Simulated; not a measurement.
# Rh6P4Ti, PBE: a self-consistent calculation at fixed positions

Program: an electronic-structure code (development build), plane waves with its own PAW datasets. The cell is a known structure type with other elements put in, then strained and with its atoms displaced. It was generated, and needn't be a real material.

## Input

Lengths are in Å, energies in eV and positions fractional. Keys for the starting density, mixing and convergence are left out.

```yaml
crystal:
  lattice:
    - [3.648277, 6.199724, 0.054837]
    - [-3.609326, 6.177236, 0.04913]
    - [0.002857, 0.030051, 3.627853]
  atoms:
    - { symbol: Rh, position: [0.170182, 0.62199, 0.457268] }
    - { symbol: Rh, position: [0.6173, 0.191977, 0.457515] }
    - { symbol: Rh, position: [0.204736, 0.174476, 0.523596] }
    - { symbol: Rh, position: [0.532737, 0.927234, 0.039321] }
    - { symbol: Rh, position: [0.919245, 0.527541, 0.047181] }
    - { symbol: Rh, position: [0.556015, 0.519434, 0.969094] }
    - { symbol: P, position: [0.330776, 0.354276, 0.004603] }
    - { symbol: Ti, position: [0.061594, 0.979134, 0.079639] }
    - { symbol: P, position: [0.808612, 0.351299, 0.523021] }
    - { symbol: P, position: [0.37347, 0.811205, 0.543933] }
    - { symbol: P, position: [0.847478, 0.817398, 0.461252] }
kpoints:
  mp_grid: { grid: [3, 3, 5], shift: [0.0, 0.0, 0.0] }
magnetization:
  spin_polarized: false
scf:
  occupations: { method: fermi_dirac }
  lower_state_search: "off"
hamiltonian:
  pseudopotentials: { kind: paw }
  xc: pbe
basis:
  ecutwfc: 420
```

## Result

- Free energy: -43946.0204 eV per cell, -3995.0928 eV per atom (its zero depends on the PAW datasets)
- Energy extrapolated to zero smearing: -43945.8830 eV per cell
- Valence electrons: 134
- k-points at the start of the run: 23
- Spin: not polarised

Electrons near each atom are the smooth valence density's integral over a sphere (radii in Å: Rh 1.40, P 1.39, Ti 1.40). The spheres may overlap, only waves up to 11 Å⁻¹ are summed, and the values aren't ionic charges.

| Atom | Electrons |
|---|---|
| Rh 1 | 16.77 |
| Rh 2 | 16.55 |
| Rh 3 | 16.46 |
| Rh 4 | 16.30 |
| Rh 5 | 16.36 |
| Rh 6 | 16.53 |
| P 7 | 4.92 |
| Ti 8 | 10.75 |
| P 9 | 5.12 |
| P 10 | 5.03 |
| P 11 | 5.28 |

Long-wave Fourier components of the smooth valence density, as its integral over the cell times exp(-iG·r), in electrons:

| h k l | d, Å | Re | Im |
|---|---|---|---|
| 1 0 0 | 6.277 | -6.81 | -5.22 |
| 0 1 0 | 6.243 | -6.22 | -3.62 |
| 1 1 0 | 6.188 | -6.83 | 0.02 |
| 1 -1 0 | 3.629 | -10.5 | -11.2 |
| 0 0 1 | 3.627 | 2.38 | -12.6 |
| 2 1 0 | 3.596 | -7.21 | 0.36 |
| 1 2 0 | 3.577 | -8.98 | -3.15 |
| 1 0 1 | 3.154 | -5.78 | 12.8 |
| 1 1 1 | 3.152 | 1.47 | -20.4 |
| 0 1 1 | 3.146 | -4.92 | 14.4 |
| 2 0 0 | 3.139 | 12.4 | -27.4 |
| 1 0 -1 | 3.128 | -8.59 | 22.6 |
| 0 1 -1 | 3.127 | -10.6 | 20.9 |
| 0 2 0 | 3.122 | 17.1 | -16.9 |

This state isn't known to be the ground state.
